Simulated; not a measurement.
# Li2Co4F8, LDA: a self-consistent calculation at fixed positions

Program: an electronic-structure code (development build), plane waves with its own PAW datasets. The cell is a known structure type with other elements put in, at an estimated volume. It was generated, and needn't be a real material.

## Input

Lengths are in Å, energies in eV and positions fractional. Keys for the starting density, mixing and convergence are left out.

```yaml
crystal:
  lattice:
    - [0.0, 4.19470072, 4.19470072]
    - [4.19470072, 0.0, 4.19470072]
    - [4.19470072, 4.19470072, 0.0]
  symmetry: { detect: false, time_reversal: true }
  atoms:
    - { symbol: Li, position: [0.125, 0.125, 0.125] }
    - { symbol: Li, position: [0.875, 0.875, 0.875] }
    - { symbol: Co, position: [0.5, 0.5, 0.5], spin: 3.0 }
    - { symbol: Co, position: [0.0, 0.5, 0.5], spin: -3.0 }
    - { symbol: Co, position: [0.5, 0.5, 0.0], spin: 3.0 }
    - { symbol: Co, position: [0.5, 0.0, 0.5], spin: -3.0 }
    - { symbol: F, position: [0.2632, 0.2632, 0.2632] }
    - { symbol: F, position: [0.2896, 0.7368, 0.7368] }
    - { symbol: F, position: [0.2632, 0.2632, 0.7104] }
    - { symbol: F, position: [0.7368, 0.2896, 0.7368] }
    - { symbol: F, position: [0.7104, 0.2632, 0.2632] }
    - { symbol: F, position: [0.7368, 0.7368, 0.7368] }
    - { symbol: F, position: [0.2632, 0.7104, 0.2632] }
    - { symbol: F, position: [0.7368, 0.7368, 0.2896] }
kpoints:
  mp_grid: { grid: [4, 4, 4], shift: [0.0, 0.0, 0.0] }
magnetization:
  spin_polarized: true
scf:
  occupations: { method: gaussian, width: 0.1391 }
  lower_state_search: standard
hamiltonian:
  pseudopotentials: { kind: paw }
  xc: lda
basis:
  ecutwfc: 420
```

## Result

- Free energy: -27004.0350 eV per cell, -1928.8596 eV per atom (its zero depends on the PAW datasets)
- Energy extrapolated to zero smearing: -27003.9687 eV per cell
- Valence electrons: 130
- k-points at the start of the run: 36
- Spin: collinear
- Total spin moment of the cell: about -10.0 μB

Electrons near each atom are the smooth valence density's integral over a sphere (radii in Å: Li 1.40, Co 1.39, F 0.96). The spheres may overlap, only waves up to 11 Å⁻¹ are summed, and the values aren't ionic charges. The spin moments are the program's own, from other spheres that don't overlap.

| Atom | Electrons | Spin moment, μB |
|---|---|---|
| Li 1 | 3.03 | 0.00 |
| Li 2 | 3.03 | 0.00 |
| Co 3 | 17.05 | -2.16 |
| Co 4 | 17.05 | -2.16 |
| Co 5 | 17.05 | -2.16 |
| Co 6 | 17.05 | -2.16 |
| F 7 | 6.75 | -0.10 |
| F 8 | 6.75 | -0.10 |
| F 9 | 6.75 | -0.10 |
| F 10 | 6.75 | -0.10 |
| F 11 | 6.75 | -0.10 |
| F 12 | 6.75 | -0.10 |
| F 13 | 6.75 | -0.10 |
| F 14 | 6.75 | -0.10 |

Long-wave Fourier components of the smooth valence density, as its integral over the cell times exp(-iG·r), in electrons:

| h k l | d, Å | Re | Im |
|---|---|---|---|
| 0 0 1 | 4.844 | -32.8 | 0.00 |
| 0 1 0 | 4.844 | -32.8 | 0.00 |
| 1 0 0 | 4.844 | -32.8 | 0.00 |
| 1 1 1 | 4.844 | 32.8 | 0.00 |
| 0 1 -1 | 2.966 | 4.76 | 0.00 |
| 1 0 -1 | 2.966 | 4.76 | 0.00 |
| 1 1 2 | 2.966 | -4.76 | 0.00 |
| 1 2 1 | 2.966 | -4.76 | 0.00 |
| 1 -1 0 | 2.966 | 4.76 | 0.00 |
| 2 1 1 | 2.966 | -4.76 | 0.00 |
| 1 2 2 | 2.530 | -23.7 | 0.00 |
| 2 1 2 | 2.530 | -23.7 | 0.00 |
| 0 1 2 | 2.530 | -23.7 | 0.00 |
| 0 2 1 | 2.530 | -23.7 | 0.00 |

This state isn't known to be the ground state.
